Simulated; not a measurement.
# ScSi, r2SCAN0: a self-consistent calculation at fixed positions

Program: an electronic-structure code (development build), plane waves with its own PAW datasets. The cell is a crystal's, with a point defect. It was generated, and needn't be a real material.

## Input

Lengths are in Å, energies in eV and positions fractional. Keys for the starting density, mixing and convergence are left out.

```yaml
crystal:
  lattice:
    - [1.807501, 3.113379, 0.020068]
    - [-1.801198, 3.10974, 0.009423]
    - [0.011256, 0.018004, 3.836417]
  atoms:
    - { symbol: Sc, position: [0.978069, 0.992558, 0.011596] }
    - { symbol: Si, position: [0.338114, 0.342172, 0.494056] }
kpoints:
  mp_grid: { grid: [4, 4, 3], shift: [0, 0, 0] }
magnetization:
  spin_polarized: false
scf:
  occupations: { method: fermi_dirac }
hamiltonian:
  pseudopotentials: { kind: paw }
  xc: r2scan0
basis:
  ecutwfc: 500
```

## Result

The hybrid ran on the mesh above. Its free energy and density were then corrected to a 6×6×5 mesh, by adding the change that an r2SCAN run showed between the two meshes.

- Free energy: -2779.1242 eV per cell, -1389.5621 eV per atom (its zero depends on the PAW datasets)
- Valence electrons: 15
- k-points at the start of the run: 26
- Spin: not polarised

Electrons near each atom are the smooth valence density's integral over a sphere (radii in Å: Sc 1.40, Si 1.40). The spheres may overlap, only waves up to 11 Å⁻¹ are summed, and the values aren't ionic charges.

| Atom | Electrons |
|---|---|
| Sc 1 | 9.42 |
| Si 2 | 3.22 |

Long-wave Fourier components of the smooth valence density, as its integral over the cell times exp(-iG·r), in electrons:

| h k l | d, Å | Re | Im |
|---|---|---|---|
| 0 0 1 | 3.836 | 5.47 | -0.63 |
| 1 0 0 | 3.124 | 5.77 | -0.19 |
| 0 1 0 | 3.119 | 5.80 | -0.77 |
| 1 1 0 | 3.111 | 5.87 | 2.37 |
| 1 0 1 | 2.434 | 5.28 | 0.59 |
| 1 1 1 | 2.428 | 5.25 | 0.30 |
| 0 1 -1 | 2.421 | 5.26 | 0.80 |
| 0 1 1 | 2.420 | 5.26 | 0.10 |
| 1 0 -1 | 2.411 | 5.15 | 1.24 |
| 1 1 -1 | 2.405 | 5.02 | 1.03 |
| 0 0 2 | 1.918 | 3.49 | -0.57 |
| 1 -1 0 | 1.804 | 3.41 | 0.32 |
| 2 1 0 | 1.800 | 3.28 | 1.12 |
| 1 2 0 | 1.797 | 3.36 | 0.81 |

This state isn't known to be the ground state.
